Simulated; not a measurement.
# As2Rh2La2, r2SCAN: a self-consistent calculation at fixed positions

Program: an electronic-structure code (development build), plane waves with its own PAW datasets. The cell is strained, with displaced atoms. It was generated, and needn't be a real material.

## Input

Lengths are in Å, energies in eV and positions fractional. Keys for the starting density, mixing and convergence are left out.

```yaml
crystal:
  lattice:
    - [0.039, 4.27207, 0.031034]
    - [4.356718, 0.039, -0.050687]
    - [2.288349, 2.100129, -7.767849]
  atoms:
    - { symbol: As, position: [0.996624, 0.012278, 0.000655] }
    - { symbol: As, position: [0.741268, 0.235466, 0.490008] }
    - { symbol: Rh, position: [0.1469, 0.183365, 0.682483] }
    - { symbol: Rh, position: [0.914615, 0.424953, 0.16528] }
    - { symbol: La, position: [0.573812, 0.565764, 0.836523] }
    - { symbol: La, position: [0.324249, 0.826444, 0.338719] }
kpoints:
  mp_grid: { grid: [4, 4, 3], shift: [0.5, 0.5, 0.0] }
magnetization:
  spin_polarized: false
scf:
  occupations: { method: fermi_dirac }
  lower_state_search: "off"
hamiltonian:
  pseudopotentials: { kind: paw }
  xc: r2scan
basis:
  ecutwfc: 500
```

## Result

- Free energy: -35096.3892 eV per cell, -5849.3982 eV per atom (its zero depends on the PAW datasets)
- Energy extrapolated to zero smearing: -35096.3391 eV per cell
- Valence electrons: 86
- k-points at the start of the run: 24
- Spin: not polarised

Electrons near each atom are the smooth valence density's integral over a sphere (radii in Å: As 1.40, Rh 1.40, La 1.40). The spheres may overlap, only waves up to 11 Å⁻¹ are summed, and the values aren't ionic charges.

| Atom | Electrons |
|---|---|
| As 1 | 14.28 |
| As 2 | 14.19 |
| Rh 3 | 16.29 |
| Rh 4 | 16.31 |
| La 5 | 8.12 |
| La 6 | 8.11 |

Long-wave Fourier components of the smooth valence density, as its integral over the cell times exp(-iG·r), in electrons:

| h k l | d, Å | Re | Im |
|---|---|---|---|
| 0 0 1 | 7.756 | 1.44 | -0.08 |
| 0 1 1 | 4.219 | 5.90 | 19.2 |
| 0 1 0 | 4.168 | 3.81 | -23.2 |
| 1 0 0 | 4.134 | 22.5 | 5.71 |
| 1 0 1 | 4.103 | 23.0 | -4.49 |
| 0 0 2 | 3.878 | 3.34 | -9.34 |
| 0 1 2 | 3.370 | -2.10 | -0.79 |
| 1 0 -1 | 3.317 | 3.46 | 3.61 |
| 0 1 -1 | 3.293 | -7.14 | 2.57 |
| 1 0 2 | 3.269 | 2.17 | -4.62 |
| 1 1 1 | 3.078 | 0.14 | -2.97 |
| 1 -1 0 | 3.022 | -0.31 | 2.88 |
| 1 1 2 | 2.867 | 13.8 | 27.4 |
| 1 1 0 | 2.855 | 13.3 | -22.5 |

This state isn't known to be the ground state.
